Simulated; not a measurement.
# Tl3La, r2SCAN: a self-consistent calculation at fixed positions

Program: an electronic-structure code (development build), plane waves with its own PAW datasets. The cell is a known structure type with other elements put in, at an estimated volume, with no exact symmetry. It was generated, and needn't be a real material.

## Input

Lengths are in Å, energies in eV and positions fractional. Keys for the starting density, mixing and convergence are left out.

```yaml
crystal:
  lattice:
    - [4.85731508, -0.02646707, 0.06108811]
    - [-0.02646707, 4.86249565, 0.00455066]
    - [0.06108811, 0.00455066, 4.82168698]
  atoms:
    - { symbol: Tl, position: [0.963512, 0.507257, 0.46791] }
    - { symbol: Tl, position: [0.472094, 0.975144, 0.511908] }
    - { symbol: Tl, position: [0.535886, 0.469854, 0.946117] }
    - { symbol: La, position: [0.943551, 0.962192, 0.033753] }
kpoints:
  mp_grid: { grid: [4, 4, 4], shift: [0.5, 0.5, 0.0] }
magnetization:
  spin_polarized: false
scf:
  occupations: { method: fermi_dirac }
  lower_state_search: "off"
hamiltonian:
  pseudopotentials: { kind: paw }
  xc: r2scan
basis:
  ecutwfc: 500
```

## Result

- Free energy: -40641.6112 eV per cell, -10160.4028 eV per atom (its zero depends on the PAW datasets)
- Energy extrapolated to zero smearing: -40641.5741 eV per cell
- Valence electrons: 50
- k-points at the start of the run: 32
- Spin: not polarised

Electrons near each atom are the smooth valence density's integral over a sphere (radii in Å: Tl 1.40, La 1.40). The spheres may overlap, only waves up to 11 Å⁻¹ are summed, and the values aren't ionic charges.

| Atom | Electrons |
|---|---|
| Tl 1 | 11.37 |
| Tl 2 | 11.35 |
| Tl 3 | 11.37 |
| La 4 | 8.23 |

Long-wave Fourier components of the smooth valence density, as its integral over the cell times exp(-iG·r), in electrons:

| h k l | d, Å | Re | Im |
|---|---|---|---|
| 0 1 0 | 4.862 | -2.97 | 1.82 |
| 1 0 0 | 4.856 | -3.17 | 5.23 |
| 0 0 1 | 4.821 | -3.38 | 0.53 |
| 1 0 1 | 3.465 | -2.41 | -2.71 |
| 1 -1 0 | 3.455 | -3.51 | -4.93 |
| 0 1 1 | 3.427 | -2.10 | -3.26 |
| 0 1 -1 | 3.420 | -3.55 | -0.47 |
| 1 1 0 | 3.417 | -3.39 | -1.57 |
| 1 0 -1 | 3.379 | -2.92 | 8.45 |
| 1 -1 1 | 2.830 | 22.1 | 1.79 |
| 1 1 1 | 2.813 | 21.5 | 7.24 |
| 1 -1 -1 | 2.786 | 20.5 | -2.20 |
| 1 1 -1 | 2.763 | 20.2 | 2.46 |
| 0 2 0 | 2.431 | 17.4 | 4.26 |

This state isn't known to be the ground state.
